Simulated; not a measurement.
# F6CrRb2K, PBE: a self-consistent calculation at fixed positions

Program: an electronic-structure code (development build), plane waves with its own PAW datasets. The cell is a known structure type with other elements put in, at an estimated volume. It was generated, and needn't be a real material.

## Input

Lengths are in Å, energies in eV and positions fractional. Keys for the starting density, mixing and convergence are left out.

```yaml
crystal:
  lattice:
    - [0.0, 4.4497666, 4.4497666]
    - [4.4497666, 0.0, 4.4497666]
    - [4.4497666, 4.4497666, 0.0]
  atoms:
    - { symbol: F, position: [0.7807, 0.2193, 0.2193] }
    - { symbol: F, position: [0.2193, 0.7807, 0.2193] }
    - { symbol: F, position: [0.2193, 0.7807, 0.7807] }
    - { symbol: F, position: [0.7807, 0.2193, 0.7807] }
    - { symbol: F, position: [0.2193, 0.2193, 0.7807] }
    - { symbol: F, position: [0.7807, 0.7807, 0.2193] }
    - { symbol: Cr, position: [0.0, 0.0, 0.0] }
    - { symbol: Rb, position: [0.25, 0.25, 0.25] }
    - { symbol: Rb, position: [0.75, 0.75, 0.75] }
    - { symbol: K, position: [0.5, 0.5, 0.5] }
kpoints:
  mp_grid: { grid: [4, 4, 4], shift: [0.0, 0.0, 0.0] }
magnetization:
  spin_polarized: true
  magnetic_field: 2.71
scf:
  occupations: { method: fermi_dirac }
hamiltonian:
  pseudopotentials: { kind: paw }
  xc: pbe
basis:
  ecutwfc: 420
```

## Result

- Free energy: -16311.9469 eV per cell, -1631.1947 eV per atom (its zero depends on the PAW datasets)
- Energy extrapolated to zero smearing: -16311.9469 eV per cell
- Valence electrons: 83
- k-points at the start of the run: 8
- Spin: collinear
- Total spin moment of the cell: about 3.0 μB

Electrons near each atom are the smooth valence density's integral over a sphere (radii in Å: F 0.96, Cr 1.40, Rb 1.40, K 1.40). The spheres may overlap, only waves up to 11 Å⁻¹ are summed, and the values aren't ionic charges. The spin moments are the program's own, from other spheres that don't overlap.

| Atom | Electrons | Spin moment, μB |
|---|---|---|
| F 1 | 6.71 | 0.01 |
| F 2 | 6.71 | 0.01 |
| F 3 | 6.71 | 0.01 |
| F 4 | 6.71 | 0.01 |
| F 5 | 6.71 | 0.01 |
| F 6 | 6.71 | 0.01 |
| Cr 7 | 13.97 | 2.40 |
| Rb 8 | 7.44 | 0.00 |
| Rb 9 | 7.44 | 0.00 |
| K 10 | 7.94 | 0.00 |

Long-wave Fourier components of the smooth valence density, as its integral over the cell times exp(-iG·r), in electrons:

| h k l | d, Å | Re | Im |
|---|---|---|---|
| 0 0 1 | 5.138 | 12.2 | 0.00 |
| 0 1 0 | 5.138 | 12.2 | 0.00 |
| 1 0 0 | 5.138 | 12.2 | 0.00 |
| 1 1 1 | 5.138 | 12.2 | 0.00 |
| 0 1 1 | 4.450 | 19.4 | 0.00 |
| 1 0 1 | 4.450 | 19.4 | 0.00 |
| 1 1 0 | 4.450 | 19.4 | 0.00 |
| 0 1 -1 | 3.147 | 13.9 | 0.00 |
| 1 0 -1 | 3.147 | 13.9 | 0.00 |
| 1 1 2 | 3.147 | 13.9 | 0.00 |
| 1 2 1 | 3.147 | 13.9 | 0.00 |
| 1 -1 0 | 3.147 | 13.9 | 0.00 |
| 2 1 1 | 3.147 | 13.9 | 0.00 |
| 0 1 2 | 2.683 | 2.31 | 0.00 |

This state isn't known to be the ground state.
